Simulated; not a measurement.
# OsMgBa2O6, LDA: a self-consistent calculation at fixed positions

Program: an electronic-structure code (development build), plane waves with its own PAW datasets. The cell is a known structure type with other elements put in, at an estimated volume. It was generated, and needn't be a real material.

## Input

Lengths are in Å, energies in eV and positions fractional. Keys for the starting density, mixing and convergence are left out.

```yaml
crystal:
  lattice:
    - [0.0, 3.98717804, 3.98717804]
    - [3.98717804, 0.0, 3.98717804]
    - [3.98717804, 3.98717804, 0.0]
  atoms:
    - { symbol: Os, position: [0.0, 0.0, 0.0], spin: 2.0 }
    - { symbol: Mg, position: [0.5, 0.5, 0.5] }
    - { symbol: Ba, position: [0.25, 0.25, 0.25] }
    - { symbol: Ba, position: [0.75, 0.75, 0.75] }
    - { symbol: O, position: [0.763344147, 0.236655853, 0.236655853] }
    - { symbol: O, position: [0.236655853, 0.763344147, 0.763344147] }
    - { symbol: O, position: [0.236655853, 0.763344147, 0.236655853] }
    - { symbol: O, position: [0.763344147, 0.236655853, 0.763344147] }
    - { symbol: O, position: [0.236655853, 0.236655853, 0.763344147] }
    - { symbol: O, position: [0.763344147, 0.763344147, 0.236655853] }
kpoints:
  mp_grid: { grid: [4, 4, 4], shift: [0.0, 0.0, 0.0] }
magnetization:
  spin_polarized: true
scf:
  occupations: { method: fermi_dirac, width: 0.0126 }
hamiltonian:
  pseudopotentials: { kind: paw }
  xc: lda
basis:
  ecutwfc: 420
```

## Result

- Free energy: -27919.2306 eV per cell, -2791.9231 eV per atom (its zero depends on the PAW datasets)
- Energy extrapolated to zero smearing: -27919.2293 eV per cell
- Valence electrons: 82
- k-points at the start of the run: 8
- Spin: collinear
- Total spin moment of the cell: about 1.0 μB

Electrons near each atom are the smooth valence density's integral over a sphere (radii in Å: Os 1.40, Mg 1.40, Ba 1.40, O 0.95). The spheres may overlap, only waves up to 11 Å⁻¹ are summed, and the values aren't ionic charges. The spin moments are the program's own, from other spheres that don't overlap.

| Atom | Electrons | Spin moment, μB |
|---|---|---|
| Os 1 | 16.26 | 0.36 |
| Mg 2 | 9.58 | 0.00 |
| Ba 3 | 7.43 | 0.01 |
| Ba 4 | 7.43 | 0.01 |
| O 5 | 5.73 | 0.04 |
| O 6 | 5.73 | 0.04 |
| O 7 | 5.73 | 0.04 |
| O 8 | 5.73 | 0.04 |
| O 9 | 5.73 | 0.04 |
| O 10 | 5.73 | 0.04 |

Long-wave Fourier components of the smooth valence density, as its integral over the cell times exp(-iG·r), in electrons:

| h k l | d, Å | Re | Im |
|---|---|---|---|
| 0 1 0 | 4.604 | 6.42 | 0.00 |
| 1 0 0 | 4.604 | 6.42 | 0.00 |
| 1 1 1 | 4.604 | 6.42 | 0.00 |
| 0 0 1 | 4.604 | 6.42 | 0.00 |
| 0 1 1 | 3.987 | 18.9 | 0.00 |
| 1 0 1 | 3.987 | 18.9 | 0.00 |
| 1 1 0 | 3.987 | 18.9 | 0.00 |
| 1 1 2 | 2.819 | 12.9 | 0.00 |
| 1 -1 0 | 2.819 | 12.9 | 0.00 |
| 0 1 -1 | 2.819 | 12.9 | 0.00 |
| 1 0 -1 | 2.819 | 12.9 | 0.00 |
| 1 2 1 | 2.819 | 12.9 | 0.00 |
| 2 1 1 | 2.819 | 12.9 | 0.00 |
| 0 1 2 | 2.404 | -0.17 | 0.00 |

This state isn't known to be the ground state.
